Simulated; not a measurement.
# AsTe2Ag, a composed functional: a self-consistent calculation at fixed positions

Program: an electronic-structure code (development build), plane waves with its own PAW datasets. The cell is a known structure type with other elements put in, then strained and with its atoms displaced. It was generated, and needn't be a real material.

## Input

Lengths are in Å, energies in eV and positions fractional. Keys for the starting density, mixing and convergence are left out.

```yaml
crystal:
  lattice:
    - [2.07431, 3.632646, 0.034519]
    - [-2.135389, 3.66791, -0.012735]
    - [0.104439, -2.41114, 7.719276]
  atoms:
    - { symbol: As, position: [0.956006, 0.061417, 0.022405] }
    - { symbol: Te, position: [0.328035, 0.259836, 0.776921] }
    - { symbol: Te, position: [0.747478, 0.686432, 0.189844] }
    - { symbol: Ag, position: [0.500979, 0.522906, 0.481364] }
kpoints:
  mp_grid: { grid: [5, 5, 3], shift: [0.5, 0.5, 0.5] }
magnetization:
  spin_polarized: false
scf:
  occupations: { method: fermi_dirac, width: 0.0572 }
  lower_state_search: "off"
hamiltonian:
  pseudopotentials: { kind: paw }
  xc: { exchange: r2scan, correlation: pbesol }
basis:
  ecutwfc: 500
```

## Result

- Free energy: -26490.1545 eV per cell, -6622.5386 eV per atom (its zero depends on the PAW datasets)
- Energy extrapolated to zero smearing: -26490.1543 eV per cell
- Valence electrons: 66
- k-points at the start of the run: 38
- Spin: not polarised

Electrons near each atom are the smooth valence density's integral over a sphere (radii in Å: As 1.40, Te 1.40, Ag 1.40). The spheres may overlap, only waves up to 11 Å⁻¹ are summed, and the values aren't ionic charges.

| Atom | Electrons |
|---|---|
| As 1 | 13.93 |
| Te 2 | 14.00 |
| Te 3 | 14.16 |
| Ag 4 | 17.78 |

Long-wave Fourier components of the smooth valence density, as the integral over the cell of the density times exp(-iG·r), in electrons:

| h k l | d, Å | Re | Im |
|---|---|---|---|
| 0 0 1 | 7.725 | 3.99 | -3.12 |
| 0 0 2 | 3.862 | 6.32 | -3.74 |
| 0 1 0 | 3.619 | -8.62 | -2.84 |
| 1 1 -1 | 3.602 | 1.87 | 3.28 |
| 1 0 0 | 3.588 | -8.74 | 4.25 |
| 0 1 -1 | 3.518 | 2.95 | -7.68 |
| 1 1 0 | 3.487 | 5.94 | -2.00 |
| 1 0 -1 | 3.433 | 3.94 | 9.66 |
| 1 0 1 | 3.101 | 39.5 | 0.56 |
| 1 1 -2 | 3.080 | 40.3 | -8.32 |
| 0 1 1 | 3.079 | 37.8 | -0.88 |
| 0 1 -2 | 2.902 | -7.41 | 3.80 |
| 1 1 1 | 2.876 | -15.2 | -2.43 |
| 1 0 -2 | 2.823 | -8.30 | 10.1 |

This state isn't known to be the ground state.
